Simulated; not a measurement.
# ClLuO4Bi2, PBE: a self-consistent calculation at fixed positions

Program: an electronic-structure code (development build), plane waves with its own PAW datasets. The cell is strained, with displaced atoms. It was generated, and needn't be a real material.

## Input

Lengths are in Å, energies in eV and positions fractional. Keys for the starting density, mixing and convergence are left out.

```yaml
crystal:
  lattice:
    - [3.747084, -0.103775, -0.052563]
    - [-0.103775, 3.835078, 0.064002]
    - [-0.121757, 0.148254, 9.110941]
  atoms:
    - { symbol: Cl, position: [0.990058, 0.988977, 0.505772] }
    - { symbol: Lu, position: [0.990445, 0.986158, 0.006401] }
    - { symbol: O, position: [0.499673, 0.991463, 0.852662] }
    - { symbol: O, position: [0.970834, 0.494415, 0.840917] }
    - { symbol: O, position: [0.488298, 0.986777, 0.150266] }
    - { symbol: O, position: [0.005653, 0.496503, 0.141851] }
    - { symbol: Bi, position: [0.503949, 0.489954, 0.715985] }
    - { symbol: Bi, position: [0.492864, 0.517791, 0.280183] }
kpoints:
  mp_grid: { grid: [5, 5, 2], shift: [0.0, 0.0, 0.5] }
magnetization:
  spin_polarized: false
scf:
  occupations: { method: fermi_dirac }
  lower_state_search: "off"
hamiltonian:
  pseudopotentials: { kind: paw }
  xc: pbe
total_charge: 1
basis:
  ecutwfc: 420
```

## Result

- Free energy: -42889.8368 eV per cell, -5361.2296 eV per atom (its zero depends on the PAW datasets)
- Energy extrapolated to zero smearing: -42889.7704 eV per cell
- Valence electrons: 85
- k-points at the start of the run: 25
- Spin: not polarised

Electrons near each atom are the smooth valence density's integral over a sphere (radii in Å: Cl 1.28, Lu 1.40, O 0.95, Bi 1.40). The spheres may overlap, only waves up to 11 Å⁻¹ are summed, and the values aren't ionic charges.

| Atom | Electrons |
|---|---|
| Cl 1 | 6.10 |
| Lu 2 | 22.92 |
| O 3 | 5.61 |
| O 4 | 5.65 |
| O 5 | 5.68 |
| O 6 | 5.67 |
| Bi 7 | 12.68 |
| Bi 8 | 12.65 |

Long-wave Fourier components of the smooth valence density, as its integral over the cell times exp(-iG·r), in electrons:

| h k l | d, Å | Re | Im |
|---|---|---|---|
| 0 0 1 | 9.105 | 25.4 | -0.47 |
| 0 0 2 | 4.552 | -0.57 | -2.85 |
| 0 1 0 | 3.829 | 4.70 | 2.86 |
| 1 0 0 | 3.742 | 4.65 | 1.59 |
| 0 1 1 | 3.571 | 20.0 | 0.57 |
| 1 0 -1 | 3.493 | 19.6 | 1.30 |
| 0 1 -1 | 3.490 | 16.3 | 2.44 |
| 1 0 1 | 3.430 | 16.1 | 0.79 |
| 0 0 3 | 3.035 | 5.57 | -2.56 |
| 0 1 2 | 2.978 | 34.6 | 0.39 |
| 1 0 -2 | 2.928 | 35.0 | 2.89 |
| 0 1 -2 | 2.885 | 34.1 | 2.14 |
| 1 0 2 | 2.854 | 32.4 | -0.51 |
| 1 -1 0 | 2.752 | 16.6 | -0.10 |

This state isn't known to be the ground state.
